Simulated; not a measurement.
# Eu4Sn8, PBE: a self-consistent calculation at fixed positions

Program: an electronic-structure code (development build), plane waves with its own PAW datasets. The cell is a known structure type with other elements put in, at an estimated volume. It was generated, and needn't be a real material.

## Input

Lengths are in Å, energies in eV and positions fractional. Keys for the starting density, mixing and convergence are left out.

```yaml
crystal:
  lattice:
    - [7.70149, 0.0, 0.0]
    - [0.0, 4.685824, 0.0]
    - [0.0, 0.0, 8.882821]
  atoms:
    - { symbol: Eu, position: [0.26, 0.25, 0.3873] }
    - { symbol: Eu, position: [0.24, 0.75, 0.8873] }
    - { symbol: Eu, position: [0.76, 0.25, 0.1127] }
    - { symbol: Eu, position: [0.74, 0.75, 0.6127] }
    - { symbol: Sn, position: [0.0284, 0.25, 0.6785] }
    - { symbol: Sn, position: [0.4716, 0.75, 0.1785] }
    - { symbol: Sn, position: [0.5284, 0.25, 0.8215] }
    - { symbol: Sn, position: [0.9716, 0.75, 0.3215] }
    - { symbol: Sn, position: [0.1444, 0.25, 0.0721] }
    - { symbol: Sn, position: [0.3556, 0.75, 0.5721] }
    - { symbol: Sn, position: [0.6444, 0.25, 0.4279] }
    - { symbol: Sn, position: [0.8556, 0.75, 0.9279] }
kpoints:
  mp_grid: { grid: [3, 4, 2], shift: [0.5, 0.5, 0.0] }
magnetization:
  spin_polarized: false
scf:
  occupations: { method: fermi_dirac }
  lower_state_search: "off"
hamiltonian:
  pseudopotentials: { kind: paw }
  xc: pbe
basis:
  ecutwfc: 420
```

## Result

- Free energy: -83236.2477 eV per cell, -6936.3540 eV per atom (its zero depends on the PAW datasets)
- Energy extrapolated to zero smearing: -83234.7389 eV per cell
- Valence electrons: 180
- k-points at the start of the run: 8
- Spin: not polarised

Electrons near each atom are the smooth valence density's integral over a sphere (radii in Å: Eu 1.40, Sn 1.40). The spheres may overlap, only waves up to 11 Å⁻¹ are summed, and the values aren't ionic charges.

| Atom | Electrons |
|---|---|
| Eu 1 | 14.93 |
| Eu 2 | 14.93 |
| Eu 3 | 14.93 |
| Eu 4 | 14.93 |
| Sn 5 | 12.17 |
| Sn 6 | 12.17 |
| Sn 7 | 12.17 |
| Sn 8 | 12.17 |
| Sn 9 | 12.36 |
| Sn 10 | 12.36 |
| Sn 11 | 12.36 |
| Sn 12 | 12.36 |

Long-wave Fourier components of the smooth valence density, as its integral over the cell times exp(-iG·r), in electrons:

| h k l | d, Å | Re | Im |
|---|---|---|---|
| 1 0 1 | 5.819 | 8.73 | 0.00 |
| 1 0 -1 | 5.819 | 8.73 | 0.00 |
| 0 0 2 | 4.441 | 7.53 | 0.00 |
| 0 1 1 | 4.144 | -12.8 | 0.00 |
| 0 1 -1 | 4.144 | 12.8 | 0.00 |
| 2 0 0 | 3.851 | -19.0 | 0.00 |
| 1 0 2 | 3.848 | 16.1 | 0.00 |
| 1 0 -2 | 3.848 | -16.1 | 0.00 |
| 1 1 1 | 3.650 | 10.0 | 0.00 |
| 1 1 -1 | 3.650 | 10.0 | 0.00 |
| 1 -1 1 | 3.650 | -10.0 | 0.00 |
| 1 -1 -1 | 3.650 | -10.0 | 0.00 |
| 2 0 1 | 3.533 | -0.53 | 0.00 |
| 2 0 -1 | 3.533 | 0.53 | 0.00 |

This state isn't known to be the ground state.
